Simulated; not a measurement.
# Tl3Na4, PBE: a self-consistent calculation at fixed positions

Program: an electronic-structure code (development build), plane waves with its own PAW datasets. The cell is a crystal's, with a point defect. It was generated, and needn't be a real material.

## Input

Lengths are in Å, energies in eV and positions fractional. Keys for the starting density, mixing and convergence are left out.

```yaml
crystal:
  lattice:
    - [-7.572218, 3.785413, 3.793087]
    - [3.791295, 0.037025, 3.766435]
    - [3.812138, 3.82129, 0.016182]
  atoms:
    - { symbol: Tl, position: [0.247779, 0.73884, 0.737106] }
    - { symbol: Tl, position: [0.376758, 0.127444, 0.139286] }
    - { symbol: Tl, position: [0.879561, 0.62643, 0.619646] }
    - { symbol: Na, position: [0.009353, 0.005784, 0.997485] }
    - { symbol: Na, position: [0.512696, 0.490924, 0.504238] }
    - { symbol: Na, position: [0.117032, 0.356056, 0.374886] }
    - { symbol: Na, position: [0.634762, 0.864431, 0.890485] }
kpoints:
  mp_grid: { grid: [2, 4, 4], shift: [0.5, 0.5, 0.0] }
magnetization:
  spin_polarized: false
scf:
  occupations: { method: cold, width: 0.0143 }
  lower_state_search: "off"
hamiltonian:
  pseudopotentials: { kind: paw }
  xc: pbe
basis:
  ecutwfc: 420
```

## Result

- Free energy: -40278.3596 eV per cell, -5754.0514 eV per atom (its zero depends on the PAW datasets)
- Energy extrapolated to zero smearing: -40278.3594 eV per cell
- Valence electrons: 75
- k-points at the start of the run: 16
- Spin: not polarised

Electrons near each atom are the smooth valence density's integral over a sphere (radii in Å: Tl 1.40, Na 1.40). The spheres may overlap, only waves up to 11 Å⁻¹ are summed, and the values aren't ionic charges.

| Atom | Electrons |
|---|---|
| Tl 1 | 11.28 |
| Tl 2 | 11.26 |
| Tl 3 | 11.24 |
| Na 4 | 8.29 |
| Na 5 | 8.26 |
| Na 6 | 8.25 |
| Na 7 | 8.21 |

Long-wave Fourier components of the smooth valence density, as its integral over the cell times exp(-iG·r), in electrons:

| h k l | d, Å | Re | Im |
|---|---|---|---|
| 1 0 0 | 8.754 | 1.01 | -11.2 |
| 1 -1 -1 | 4.588 | 2.13 | 11.4 |
| 0 0 1 | 4.582 | -1.14 | 8.57 |
| 0 1 0 | 4.534 | -0.40 | 8.55 |
| 0 1 1 | 4.401 | 4.21 | -5.23 |
| 2 0 0 | 4.377 | 5.96 | 1.58 |
| 1 0 -1 | 4.376 | 5.03 | -4.14 |
| 1 -1 0 | 4.344 | 6.81 | -4.57 |
| 1 0 1 | 3.803 | -8.40 | 1.34 |
| 2 -1 -1 | 3.794 | -8.60 | -2.30 |
| 1 1 0 | 3.769 | -8.40 | -0.82 |
| 1 1 1 | 3.495 | -1.98 | 9.52 |
| 2 0 -1 | 3.473 | -1.11 | 7.63 |
| 2 -1 0 | 3.462 | -0.45 | 9.50 |

This state isn't known to be the ground state.
